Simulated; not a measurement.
# Fe, a composed functional +U: a self-consistent calculation at fixed positions

Program: an electronic-structure code (development build), plane waves with its own PAW datasets. The system is an isolated atom, molecule or cluster in a periodic box.

## Input

Lengths are in Å, energies in eV and positions fractional. Keys for the starting density, mixing and convergence are left out.

```yaml
crystal:
  lattice:
    - [11.729126, 0.0, 0.0]
    - [0.0, 9.534698, 0.0]
    - [0.0, 0.0, 11.342563]
  atoms:
    - { symbol: Fe, position: [0.369955, 0.027579, 0.33908] }
kpoints:
  mp_grid: { grid: [1, 1, 1], shift: [0.0, 0.0, 0.0] }
magnetization:
  spin_polarized: false
scf:
  occupations: { method: fermi_dirac }
  lower_state_search: "off"
hamiltonian:
  pseudopotentials: { kind: paw }
  xc:
    exchange: { pbe: { weight: 1.0, kappa: 0.57, mu: 0.1556 } }
    correlation: pbesol
  hubbard:
    projectors: all-electron-ortho-atomic
    sites: [{ species: Fe, l: d, u_eff: 6.94 }]
basis:
  ecutwfc: 420
```

## Result

- Free energy: -4449.4845 eV per cell, -4449.4845 eV per atom (its zero depends on the PAW datasets)
- Energy extrapolated to zero smearing: -4449.4789 eV per cell
- Valence electrons: 16
- k-points at the start of the run: 1
- Spin: not polarised

Electrons near each atom are the smooth valence density's integral over a sphere (radii in Å: Fe 1.40). The spheres may overlap, only waves up to 11 Å⁻¹ are summed, and the values aren't ionic charges.

| Atom | Electrons |
|---|---|
| Fe 1 | 14.60 |

Eigenvalues of the Hubbard occupation matrices (for one spin):

- Fe 1 3d: 0.00 0.00 1.00 1.00 1.00

Long-wave Fourier components of the smooth valence density, as its integral over the cell times exp(-iG·r), in electrons:

| h k l | d, Å | Re | Im |
|---|---|---|---|
| 1 0 0 | 11.729 | -10.6 | -11.3 |
| 0 0 1 | 11.343 | -8.22 | -13.1 |
| 0 1 0 | 9.535 | 15.0 | -2.63 |
| 1 0 1 | 8.154 | -3.82 | 14.5 |
| 1 0 -1 | 8.154 | 14.7 | -2.90 |
| 1 1 0 | 7.399 | -11.9 | -8.91 |
| 1 -1 0 | 7.399 | -8.14 | -12.4 |
| 0 1 1 | 7.299 | -9.91 | -11.0 |
| 0 1 -1 | 7.299 | -5.58 | 13.7 |
| 1 1 1 | 6.197 | -1.21 | 14.4 |
| 1 1 -1 | 6.197 | 13.5 | -5.17 |
| 1 -1 1 | 6.197 | -6.02 | 13.1 |
| 1 -1 -1 | 6.197 | 14.4 | -0.30 |
| 2 0 0 | 5.865 | -0.90 | 14.2 |

This state isn't known to be the ground state.
